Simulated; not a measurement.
# Si2Cu2Pr2, PBEsol: a self-consistent calculation at fixed positions

Program: an electronic-structure code (development build), plane waves with its own PAW datasets. The cell is a known structure type with other elements put in, at an estimated volume. It was generated, and needn't be a real material.

## Input

Lengths are in Å, energies in eV and positions fractional. Keys for the starting density, mixing and convergence are left out.

```yaml
crystal:
  lattice:
    - [2.13156867, 3.6919803, 0.0]
    - [-2.13156867, 3.6919803, 0.0]
    - [0.0, 0.0, 7.26694715]
  atoms:
    - { symbol: Si, position: [0.3333, 0.3334, 0.75] }
    - { symbol: Si, position: [0.6666, 0.6667, 0.25] }
    - { symbol: Cu, position: [0.3333, 0.3334, 0.25] }
    - { symbol: Cu, position: [0.6666, 0.6667, 0.75] }
    - { symbol: Pr, position: [0.0, 0.0, 0.0] }
    - { symbol: Pr, position: [0.0, 0.0, 0.5] }
kpoints:
  mp_grid: { grid: [5, 5, 3], shift: [0.0, 0.0, 0.5] }
magnetization:
  spin_polarized: false
scf:
  occupations: { method: cold, width: 0.032 }
  lower_state_search: "off"
hamiltonian:
  pseudopotentials: { kind: paw }
  xc: pbesol
basis:
  ecutwfc: 420
```

## Result

- Free energy: -28105.6773 eV per cell, -4684.2795 eV per atom (its zero depends on the PAW datasets)
- Energy extrapolated to zero smearing: -28105.6767 eV per cell
- Valence electrons: 72
- k-points at the start of the run: 18
- Spin: not polarised

Electrons near each atom are the smooth valence density's integral over a sphere (radii in Å: Si 1.40, Cu 1.40, Pr 1.40). The spheres may overlap, only waves up to 11 Å⁻¹ are summed, and the values aren't ionic charges.

| Atom | Electrons |
|---|---|
| Si 1 | 3.44 |
| Si 2 | 3.44 |
| Cu 3 | 18.72 |
| Cu 4 | 18.72 |
| Pr 5 | 10.45 |
| Pr 6 | 10.45 |

Long-wave Fourier components of the smooth valence density, as its integral over the cell times exp(-iG·r), in electrons:

| h k l | d, Å | Re | Im |
|---|---|---|---|
| 0 1 0 | 3.692 | -3.20 | 0.01 |
| 1 0 0 | 3.692 | -3.20 | -0.01 |
| 1 1 0 | 3.692 | -3.19 | 0.00 |
| 0 0 2 | 3.634 | -20.6 | 0.00 |
| 0 1 1 | 3.292 | -23.8 | 0.01 |
| 0 1 -1 | 3.292 | 23.8 | -0.01 |
| 1 0 1 | 3.292 | -23.8 | -0.01 |
| 1 0 -1 | 3.292 | 23.8 | 0.01 |
| 1 1 1 | 3.292 | 23.8 | 0.00 |
| 1 1 -1 | 3.292 | -23.8 | 0.00 |
| 0 1 2 | 2.590 | 22.8 | 0.00 |
| 0 1 -2 | 2.590 | 22.8 | 0.00 |
| 1 0 2 | 2.590 | 22.8 | 0.00 |
| 1 0 -2 | 2.590 | 22.8 | 0.00 |

This state isn't known to be the ground state.
